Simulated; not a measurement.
# O8Be6Sr2, a composed functional: a self-consistent calculation at fixed positions

Program: an electronic-structure code (development build), plane waves with its own PAW datasets. The cell is strained, with displaced atoms. It was generated, and needn't be a real material.

## Input

Lengths are in Å, energies in eV and positions fractional. Keys for the starting density, mixing and convergence are left out.

```yaml
crystal:
  lattice:
    - [4.605501, 0.00135, 0.000506]
    - [-2.301581, 3.986098, -0.000725]
    - [0.000983, -0.001058, 8.947155]
  atoms:
    - { symbol: O, position: [0.680967, 0.34708, 0.243761] }
    - { symbol: O, position: [0.332597, 0.682285, 0.749806] }
    - { symbol: Be, position: [0.013657, 0.015247, 0.996611] }
    - { symbol: Be, position: [0.988359, 0.004071, 0.494115] }
    - { symbol: O, position: [0.659648, 0.997476, 0.997162] }
    - { symbol: O, position: [0.328435, 0.333286, 0.495092] }
    - { symbol: O, position: [0.999257, 0.670358, 0.999045] }
    - { symbol: O, position: [0.664851, 0.97851, 0.506296] }
    - { symbol: O, position: [0.331126, 0.330821, 0.003817] }
    - { symbol: O, position: [0.004865, 0.664468, 0.50049] }
    - { symbol: Sr, position: [0.329784, 0.666775, 0.257257] }
    - { symbol: Sr, position: [0.654798, 0.326626, 0.751387] }
    - { symbol: Be, position: [0.340456, 0.664808, 0.569786] }
    - { symbol: Be, position: [0.317341, 0.660328, 0.930276] }
    - { symbol: Be, position: [0.656247, 0.336261, 0.059765] }
    - { symbol: Be, position: [0.659965, 0.326938, 0.426366] }
kpoints:
  mp_grid: { grid: [5, 5, 2], shift: [0.5, 0.0, 0.0] }
magnetization:
  spin_polarized: false
scf:
  occupations: { method: fermi_dirac }
  lower_state_search: "off"
hamiltonian:
  pseudopotentials: { kind: paw }
  xc:
    exchange: { pbe: { weight: 1.0, kappa: 1.252, mu: 0.2663 } }
    correlation: lyp
basis:
  ecutwfc: 420
```

## Result

- Free energy: -12336.1408 eV per cell, -771.0088 eV per atom (its zero depends on the PAW datasets)
- Energy extrapolated to zero smearing: -12336.1408 eV per cell
- Valence electrons: 80
- k-points at the start of the run: 26
- Spin: not polarised

Electrons near each atom are the smooth valence density's integral over a sphere (radii in Å: O 0.95, Be 1.31, Sr 1.40). The spheres may overlap, only waves up to 11 Å⁻¹ are summed, and the values aren't ionic charges.

| Atom | Electrons |
|---|---|
| O 1 | 5.81 |
| O 2 | 5.83 |
| Be 3 | 4.95 |
| Be 4 | 5.08 |
| O 5 | 5.90 |
| O 6 | 5.93 |
| O 7 | 5.93 |
| O 8 | 5.97 |
| O 9 | 5.98 |
| O 10 | 5.89 |
| Sr 11 | 8.08 |
| Sr 12 | 8.07 |
| Be 13 | 4.77 |
| Be 14 | 4.46 |
| Be 15 | 4.65 |
| Be 16 | 3.93 |

Long-wave Fourier components of the smooth valence density, as the integral over the cell of the density times exp(-iG·r), in electrons:

| h k l | d, Å | Re | Im |
|---|---|---|---|
| 0 0 1 | 8.947 | -0.03 | 0.11 |
| 0 0 2 | 4.474 | 13.2 | 0.38 |
| 1 0 0 | 3.989 | -11.5 | -0.57 |
| 1 -1 0 | 3.987 | -11.6 | 0.01 |
| 0 1 0 | 3.987 | -11.3 | 1.06 |
| 1 0 1 | 3.643 | -0.14 | -0.36 |
| 1 0 -1 | 3.643 | -0.18 | 1.27 |
| 1 -1 1 | 3.642 | -0.43 | -1.94 |
| 0 1 -1 | 3.642 | 0.56 | -2.47 |
| 1 -1 -1 | 3.641 | -0.36 | -0.68 |
| 0 1 1 | 3.641 | -0.10 | 0.32 |
| 0 0 3 | 2.982 | 0.15 | 0.11 |
| 1 0 2 | 2.977 | 10.3 | -0.24 |
| 1 0 -2 | 2.977 | 8.68 | -0.39 |

This state isn't known to be the ground state.
